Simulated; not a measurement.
# Cu4Dy3Si4, LDA: a self-consistent calculation at fixed positions

Program: an electronic-structure code (development build), plane waves with its own PAW datasets. The cell is a known structure type with other elements put in, then strained and with its atoms displaced. It was generated, and needn't be a real material.

## Input

Lengths are in Å, energies in eV and positions fractional. Keys for the starting density, mixing and convergence are left out.

```yaml
crystal:
  lattice:
    - [0.024553, -0.128742, 4.170474]
    - [0.086061, -6.35415, 0.20407]
    - [6.848414, 3.151301, -2.146506]
  atoms:
    - { symbol: Cu, position: [0.327429, 0.141529, 0.645969] }
    - { symbol: Cu, position: [0.653854, 0.85601, 0.340923] }
    - { symbol: Cu, position: [0.320134, 0.512217, 0.65265] }
    - { symbol: Cu, position: [0.666914, 0.486875, 0.340216] }
    - { symbol: Dy, position: [0.143203, 0.140352, 0.269266] }
    - { symbol: Dy, position: [0.871486, 0.871857, 0.735097] }
    - { symbol: Si, position: [0.209024, 0.720826, 0.433053] }
    - { symbol: Si, position: [0.78058, 0.283351, 0.559954] }
    - { symbol: Dy, position: [0.005569, 0.501594, 0.000849] }
    - { symbol: Si, position: [0.499074, 0.816306, 0.000231] }
    - { symbol: Si, position: [0.503016, 0.20323, 0.007547] }
kpoints:
  mp_grid: { grid: [5, 3, 3], shift: [0.0, 0.0, 0.5] }
magnetization:
  spin_polarized: false
scf:
  occupations: { method: fermi_dirac }
  lower_state_search: "off"
hamiltonian:
  pseudopotentials: { kind: paw }
  xc: lda
basis:
  ecutwfc: 420
```

## Result

- Free energy: -59825.7536 eV per cell, -5438.7049 eV per atom (its zero depends on the PAW datasets)
- Energy extrapolated to zero smearing: -59824.5932 eV per cell
- Valence electrons: 152
- k-points at the start of the run: 23
- Spin: not polarised

Electrons near each atom are the smooth valence density's integral over a sphere (radii in Å: Cu 1.40, Dy 1.40, Si 1.40). The spheres may overlap, only waves up to 11 Å⁻¹ are summed, and the values aren't ionic charges.

| Atom | Electrons |
|---|---|
| Cu 1 | 18.85 |
| Cu 2 | 18.86 |
| Cu 3 | 18.83 |
| Cu 4 | 18.88 |
| Dy 5 | 18.03 |
| Dy 6 | 17.99 |
| Si 7 | 3.53 |
| Si 8 | 3.55 |
| Dy 9 | 17.97 |
| Si 10 | 3.47 |
| Si 11 | 3.49 |

Long-wave Fourier components of the smooth valence density, as its integral over the cell times exp(-iG·r), in electrons:

| h k l | d, Å | Re | Im |
|---|---|---|---|
| 0 0 1 | 6.902 | -25.9 | -1.64 |
| 0 1 0 | 5.822 | -6.49 | -0.76 |
| 0 1 -1 | 5.708 | -6.33 | 0.22 |
| 1 0 0 | 3.998 | -0.11 | -3.01 |
| 1 0 -1 | 3.975 | 3.56 | -1.69 |
| 0 1 1 | 3.771 | -10.7 | 2.21 |
| 0 1 -2 | 3.679 | -8.22 | -1.54 |
| 1 1 -1 | 3.586 | 36.9 | -0.75 |
| 0 0 2 | 3.451 | -30.2 | -0.86 |
| 1 -1 0 | 3.385 | 32.2 | 0.92 |
| 1 1 0 | 3.213 | -28.8 | -0.29 |
| 0 2 -1 | 3.172 | -0.22 | -0.93 |
| 1 1 -2 | 3.151 | -29.8 | 0.37 |
| 1 0 1 | 3.104 | 46.7 | 5.56 |

This state isn't known to be the ground state.
